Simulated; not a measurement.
# Sn8Ag8La4, PBE: a self-consistent calculation at fixed positions

Program: an electronic-structure code (development build), plane waves with its own PAW datasets. The cell is disordered. It was generated, and needn't be a real material.

## Input

Lengths are in Å, energies in eV and positions fractional. Keys for the starting density, mixing and convergence are left out.

```yaml
crystal:
  lattice:
    - [6.274891, -0.583145, -0.75331]
    - [1.11848, 9.042816, 1.111113]
    - [-1.219709, 0.974306, 8.987773]
  atoms:
    - { symbol: Sn, position: [0.703035, 0.166029, 0.027819] }
    - { symbol: Sn, position: [0.147658, 0.37537, 0.453761] }
    - { symbol: Sn, position: [0.390237, 0.267722, 0.753932] }
    - { symbol: Sn, position: [0.760763, 0.864795, 0.150483] }
    - { symbol: Ag, position: [0.06955, 0.325261, 0.058495] }
    - { symbol: Ag, position: [0.84579, 0.578418, 0.843472] }
    - { symbol: Ag, position: [0.451015, 0.430207, 0.983077] }
    - { symbol: Ag, position: [0.857785, 0.537927, 0.159436] }
    - { symbol: La, position: [0.510999, 0.194877, 0.303445] }
    - { symbol: La, position: [0.661978, 0.447115, 0.543709] }
    - { symbol: La, position: [0.253706, 0.94723, 0.071823] }
    - { symbol: La, position: [0.047374, 0.054415, 0.394419] }
    - { symbol: Sn, position: [0.456534, 0.829307, 0.53987] }
    - { symbol: Sn, position: [0.83512, 0.759639, 0.479735] }
    - { symbol: Sn, position: [0.612003, 0.987644, 0.818462] }
    - { symbol: Sn, position: [0.283276, 0.573573, 0.655348] }
    - { symbol: Ag, position: [0.149144, 0.700075, 0.338853] }
    - { symbol: Ag, position: [0.211834, 0.864784, 0.743007] }
    - { symbol: Ag, position: [0.448314, 0.612108, 0.192583] }
    - { symbol: Ag, position: [0.983448, 0.20024, 0.795876] }
kpoints:
  mp_grid: { grid: [3, 2, 2], shift: [0.0, 0.0, 0.0] }
magnetization:
  spin_polarized: false
scf:
  occupations: { method: gaussian, width: 0.095 }
  lower_state_search: "off"
hamiltonian:
  pseudopotentials: { kind: paw }
  xc: pbe
basis:
  ecutwfc: 420
```

## Result

- Free energy: -133915.3618 eV per cell, -6695.7681 eV per atom (its zero depends on the PAW datasets)
- Energy extrapolated to zero smearing: -133915.3346 eV per cell
- Valence electrons: 308
- k-points at the start of the run: 8
- Spin: not polarised

Electrons near each atom are the smooth valence density's integral over a sphere (radii in Å: Sn 1.40, Ag 1.40, La 1.40). The spheres may overlap, only waves up to 11 Å⁻¹ are summed, and the values aren't ionic charges.

| Atom | Electrons |
|---|---|
| Sn 1 | 12.52 |
| Sn 2 | 12.40 |
| Sn 3 | 12.52 |
| Sn 4 | 12.43 |
| Ag 5 | 18.10 |
| Ag 6 | 17.94 |
| Ag 7 | 18.10 |
| Ag 8 | 18.04 |
| La 9 | 8.29 |
| La 10 | 8.31 |
| La 11 | 8.23 |
| La 12 | 8.33 |
| Sn 13 | 12.42 |
| Sn 14 | 12.42 |
| Sn 15 | 12.35 |
| Sn 16 | 12.42 |
| Ag 17 | 18.26 |
| Ag 18 | 18.07 |
| Ag 19 | 18.04 |
| Ag 20 | 18.05 |

Long-wave Fourier components of the smooth valence density, as its integral over the cell times exp(-iG·r), in electrons:

| h k l | d, Å | Re | Im |
|---|---|---|---|
| 0 1 0 | 8.954 | -34.8 | 9.69 |
| 0 0 1 | 8.596 | 25.3 | 2.45 |
| 0 1 1 | 7.019 | 11.1 | -18.1 |
| 1 0 0 | 6.114 | 7.81 | -12.8 |
| 1 0 -1 | 5.765 | -14.1 | 31.7 |
| 0 1 -1 | 5.615 | -30.0 | -55.5 |
| 1 1 0 | 5.231 | -2.38 | -2.60 |
| 1 -1 -1 | 5.029 | -1.26 | 7.06 |
| 1 -1 0 | 4.884 | -3.55 | 8.80 |
| 1 1 -1 | 4.684 | -14.9 | -10.0 |
| 0 2 0 | 4.477 | -7.21 | 3.75 |
| 1 0 1 | 4.450 | 6.12 | 21.5 |
| 0 2 1 | 4.385 | 10.0 | -3.21 |
| 0 0 2 | 4.298 | -13.2 | -5.77 |

This state isn't known to be the ground state.
